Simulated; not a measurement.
# Cl, a composed functional: a self-consistent calculation at fixed positions

Program: an electronic-structure code (development build), plane waves with its own PAW datasets. The system is an isolated atom, molecule or cluster in a periodic box.

## Input

Lengths are in Å, energies in eV and positions fractional. Keys for the starting density, mixing and convergence are left out.

```yaml
crystal:
  lattice:
    - [11.785586, 0.0, 0.0]
    - [0.0, 8.313371, 0.0]
    - [0.0, 0.0, 10.739993]
  atoms:
    - { symbol: Cl, position: [0.024385, 0.296814, 0.564052] }
kpoints:
  mp_grid: { grid: [1, 1, 1], shift: [0.0, 0.0, 0.0] }
magnetization:
  spin_polarized: false
scf:
  occupations: { method: fermi_dirac }
  lower_state_search: "off"
hamiltonian:
  pseudopotentials: { kind: paw }
  xc: { exchange: r2scan, correlation: pbesol }
basis:
  ecutwfc: 500
```

## Result

- Free energy: -1084.6829 eV per cell, -1084.6829 eV per atom (its zero depends on the PAW datasets)
- Energy extrapolated to zero smearing: -1084.5477 eV per cell
- Valence electrons: 7
- k-points at the start of the run: 1
- Spin: not polarised

Electrons near each atom are the smooth valence density's integral over a sphere (radii in Å: Cl 1.28). The spheres may overlap, only waves up to 11 Å⁻¹ are summed, and the values aren't ionic charges.

| Atom | Electrons |
|---|---|
| Cl 1 | 5.85 |

Long-wave Fourier components of the smooth valence density, as its integral over the cell times exp(-iG·r), in electrons:

| h k l | d, Å | Re | Im |
|---|---|---|---|
| 1 0 0 | 11.786 | 6.59 | -1.02 |
| 0 0 1 | 10.740 | -6.08 | 2.59 |
| 0 1 0 | 8.313 | -1.84 | -6.08 |
| 1 0 1 | 7.938 | -5.35 | 3.32 |
| 1 0 -1 | 7.938 | -6.10 | -1.55 |
| 1 1 0 | 6.793 | -2.62 | -5.46 |
| 1 -1 0 | 6.793 | -0.85 | 6.00 |
| 0 1 1 | 6.574 | 3.85 | 4.60 |
| 0 1 -1 | 6.574 | -0.65 | 5.97 |
| 2 0 0 | 5.893 | 5.51 | -1.74 |
| 1 1 1 | 5.741 | 4.30 | 3.78 |
| 1 1 -1 | 5.741 | 0.26 | 5.71 |
| 1 -1 1 | 5.741 | -1.48 | -5.53 |
| 1 -1 -1 | 5.741 | 2.96 | -4.90 |

This state isn't known to be the ground state.
